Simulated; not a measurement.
# NdBi2O4Br, r2SCAN +U: a self-consistent calculation at fixed positions

Program: an electronic-structure code (development build), plane waves with its own PAW datasets. The cell is strained, with displaced atoms. It was generated, and needn't be a real material.

## Input

Lengths are in Å, energies in eV and positions fractional. Keys for the starting density, mixing and convergence are left out.

```yaml
crystal:
  lattice:
    - [3.926132, 0.089997, -0.12119]
    - [0.089997, 4.063061, -0.028852]
    - [-0.284468, -0.067724, 9.909791]
  atoms:
    - { symbol: Nd, position: [0.994614, 0.986883, 0.011548], spin: 3.0 }
    - { symbol: Bi, position: [0.486824, 0.512488, 0.733474] }
    - { symbol: Bi, position: [0.473075, 0.497988, 0.267267] }
    - { symbol: O, position: [0.533773, 0.01321, 0.858214] }
    - { symbol: O, position: [0.999242, 0.495565, 0.845156] }
    - { symbol: O, position: [0.472304, 0.989431, 0.162796] }
    - { symbol: O, position: [0.006311, 0.49101, 0.162622] }
    - { symbol: Br, position: [0.009521, 0.993214, 0.483669] }
kpoints:
  mp_grid: { grid: [5, 5, 2], shift: [0.0, 0.5, 0.0] }
magnetization:
  spin_polarized: true
scf:
  occupations: { method: gaussian, width: 0.2433 }
hamiltonian:
  pseudopotentials: { kind: paw }
  xc: r2scan
  hubbard:
    projectors: all-electron-ortho-atomic
    sites:
      - { species: Nd, l: f, u_eff: 3.59 }
      - { species: O, l: p, u_eff: 0.0 }
    v: [{ species: [Nd, O], l: [f, p], v: 0.41, r_cut: 2.752 }]
basis:
  ecutwfc: 500
```

## Result

- Free energy: -37240.0269 eV per cell, -4655.0034 eV per atom (its zero depends on the PAW datasets)
- Energy extrapolated to zero smearing: -37240.0269 eV per cell
- Valence electrons: 75
- k-points at the start of the run: 26
- Spin: collinear
- Total spin moment of the cell: about 3.0 μB

Electrons near each atom are the smooth valence density's integral over a sphere (radii in Å: Nd 1.40, Bi 1.40, O 0.95, Br 1.40). The spheres may overlap, only waves up to 11 Å⁻¹ are summed, and the values aren't ionic charges. The spin moments are the program's own, from other spheres that don't overlap.

| Atom | Electrons | Spin moment, μB |
|---|---|---|
| Nd 1 | 11.42 | 2.90 |
| Bi 2 | 12.56 | 0.00 |
| Bi 3 | 12.71 | 0.00 |
| O 4 | 5.65 | -0.01 |
| O 5 | 5.66 | -0.01 |
| O 6 | 5.71 | -0.01 |
| O 7 | 5.74 | -0.01 |
| Br 8 | 6.06 | 0.00 |

Long-wave Fourier components of the smooth valence density, as its integral over the cell times exp(-iG·r), in electrons:

| h k l | d, Å | Re | Im |
|---|---|---|---|
| 0 0 1 | 9.896 | 16.5 | -2.20 |
| 0 0 2 | 4.948 | -15.3 | 0.47 |
| 0 1 0 | 4.060 | -6.76 | 1.04 |
| 1 0 0 | 3.918 | -6.35 | -2.39 |
| 0 1 -1 | 3.772 | 6.98 | 1.37 |
| 0 1 1 | 3.740 | 6.36 | -1.12 |
| 1 0 -1 | 3.719 | 8.62 | 1.68 |
| 1 0 1 | 3.571 | 3.46 | 0.08 |
| 0 0 3 | 3.299 | -9.36 | -0.11 |
| 1 0 -2 | 3.164 | 26.9 | 2.89 |
| 0 1 -2 | 3.157 | 26.0 | 0.52 |
| 0 1 2 | 3.120 | 27.2 | 0.04 |
| 1 0 2 | 2.987 | 21.9 | 1.54 |
| 1 1 0 | 2.884 | 6.23 | 2.06 |

This state isn't known to be the ground state. An open f shell has many self-consistent states, and a run often ends in a higher one.
